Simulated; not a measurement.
# GeMg2, a composed functional: a self-consistent calculation at fixed positions

Program: an electronic-structure code (development build), plane waves with its own PAW datasets. The cell is a known structure type with other elements put in, then strained and with its atoms displaced. It was generated, and needn't be a real material.

## Input

Lengths are in Å, energies in eV and positions fractional. Keys for the starting density, mixing and convergence are left out.

```yaml
crystal:
  lattice:
    - [-0.014027, 3.206072, 3.282708]
    - [3.215563, -0.036449, 3.30513]
    - [3.18312, 3.196051, -0.004006]
  atoms:
    - { symbol: Ge, position: [0.967521, 0.992881, 0.015914] }
    - { symbol: Mg, position: [0.281029, 0.263067, 0.257701] }
    - { symbol: Mg, position: [0.740403, 0.718265, 0.807603] }
kpoints:
  mp_grid: { grid: [5, 5, 5], shift: [0.0, 0.5, 0.5] }
magnetization:
  spin_polarized: false
scf:
  occupations: { method: fermi_dirac }
  lower_state_search: "off"
hamiltonian:
  pseudopotentials: { kind: paw }
  xc:
    exchange: { pbe: { weight: 1.0, kappa: 0.734, mu: 0.2012 } }
    correlation: lda
basis:
  ecutwfc: 420
```

## Result

- Free energy: -8188.2895 eV per cell, -2729.4298 eV per atom (its zero depends on the PAW datasets)
- Energy extrapolated to zero smearing: -8188.2879 eV per cell
- Valence electrons: 34
- k-points at the start of the run: 63
- Spin: not polarised

Electrons near each atom are the smooth valence density's integral over a sphere (radii in Å: Ge 1.40, Mg 1.40). The spheres may overlap, only waves up to 11 Å⁻¹ are summed, and the values aren't ionic charges.

| Atom | Electrons |
|---|---|
| Ge 1 | 13.07 |
| Mg 2 | 8.92 |
| Mg 3 | 8.91 |

Long-wave Fourier components of the smooth valence density, as its integral over the cell times exp(-iG·r), in electrons:

| h k l | d, Å | Re | Im |
|---|---|---|---|
| 0 1 0 | 3.776 | 8.88 | 0.37 |
| 1 0 0 | 3.742 | 8.81 | 2.39 |
| 0 0 1 | 3.725 | 13.3 | -1.58 |
| 1 1 1 | 3.720 | 12.5 | 1.27 |
| 1 1 0 | 3.296 | -4.21 | 2.69 |
| 1 0 1 | 3.219 | -3.94 | 5.01 |
| 0 1 1 | 3.206 | -4.29 | 1.57 |
| 0 1 -1 | 2.312 | 19.5 | 4.29 |
| 1 2 1 | 2.304 | 19.8 | -0.33 |
| 2 1 1 | 2.294 | 19.1 | -0.60 |
| 1 0 -1 | 2.292 | 19.5 | 4.05 |
| 1 -1 0 | 2.288 | 20.2 | -0.29 |
| 1 1 2 | 2.255 | 19.2 | -4.65 |
| 1 2 0 | 1.988 | 11.4 | 2.33 |

This state isn't known to be the ground state.
